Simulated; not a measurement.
# BrOC7H4, r2SCAN: a self-consistent calculation at fixed positions

Program: an electronic-structure code (development build), plane waves with its own PAW datasets. The cell is a known structure type with other elements put in, at an estimated volume. It was generated, and needn't be a real material.

## Input

Lengths are in Å, energies in eV and positions fractional. Keys for the starting density, mixing and convergence are left out.

```yaml
crystal:
  lattice:
    - [4.694733, 4.213855, 0.0]
    - [4.694733, -4.213855, 0.0]
    - [0.022118, 0.0, -4.075062]
  atoms:
    - { symbol: Br, position: [0.26089, 0.26089, 0.99409] }
    - { symbol: O, position: [0.5916, 0.5916, 0.19] }
    - { symbol: C, position: [0.0819, 0.0819, 0.793] }
    - { symbol: C, position: [0.1609, 0.8791, 0.716] }
    - { symbol: C, position: [0.8791, 0.1609, 0.716] }
    - { symbol: H, position: [0.318539, 0.820523, 0.780262] }
    - { symbol: H, position: [0.820523, 0.318539, 0.780262] }
    - { symbol: C, position: [0.035, 0.753, 0.554] }
    - { symbol: C, position: [0.753, 0.035, 0.554] }
    - { symbol: H, position: [0.09468, 0.595616, 0.490026] }
    - { symbol: H, position: [0.595616, 0.09468, 0.490026] }
    - { symbol: C, position: [0.8303, 0.8303, 0.475] }
    - { symbol: C, position: [0.6969, 0.6969, 0.313] }
kpoints:
  mp_grid: { grid: [3, 3, 5], shift: [0.5, 0.5, 0.0] }
magnetization:
  spin_polarized: false
scf:
  occupations: { method: gaussian, width: 0.0512 }
  lower_state_search: "off"
hamiltonian:
  pseudopotentials: { kind: paw }
  xc: r2scan
basis:
  ecutwfc: 500
```

## Result

- Free energy: -5182.8412 eV per cell, -398.6801 eV per atom (its zero depends on the PAW datasets)
- Energy extrapolated to zero smearing: -5182.8377 eV per cell
- Valence electrons: 45
- k-points at the start of the run: 16
- Spin: not polarised

Electrons near each atom are the smooth valence density's integral over a sphere (radii in Å: Br 1.40, O 0.95, C 1.06, H 0.66). The spheres may overlap, only waves up to 11 Å⁻¹ are summed, and the values aren't ionic charges.

| Atom | Electrons |
|---|---|
| Br 1 | 6.27 |
| O 2 | 6.09 |
| C 3 | 4.72 |
| C 4 | 4.87 |
| C 5 | 4.87 |
| H 6 | 0.92 |
| H 7 | 0.92 |
| C 8 | 4.86 |
| C 9 | 4.86 |
| H 10 | 0.92 |
| H 11 | 0.92 |
| C 12 | 4.96 |
| C 13 | 5.35 |

Long-wave Fourier components of the smooth valence density, as its integral over the cell times exp(-iG·r), in electrons:

| h k l | d, Å | Re | Im |
|---|---|---|---|
| 0 1 0 | 6.272 | 6.54 | 4.05 |
| 1 0 0 | 6.272 | 6.54 | 4.05 |
| 1 1 0 | 4.695 | 3.11 | -1.00 |
| 1 -1 0 | 4.214 | 12.9 | 0.00 |
| 0 0 1 | 4.075 | -5.11 | 4.49 |
| 0 1 1 | 3.423 | 0.68 | 2.54 |
| 1 0 1 | 3.423 | 0.68 | 2.54 |
| 0 1 -1 | 3.412 | -11.1 | -18.2 |
| 1 0 -1 | 3.412 | -11.1 | -18.2 |
| 0 2 0 | 3.136 | -4.67 | -6.09 |
| 2 0 0 | 3.136 | -4.67 | -6.09 |
| 1 1 1 | 3.086 | -3.67 | -1.65 |
| 1 1 -1 | 3.069 | 0.71 | -15.4 |
| 1 2 0 | 2.934 | 2.24 | 5.01 |

This state isn't known to be the ground state.
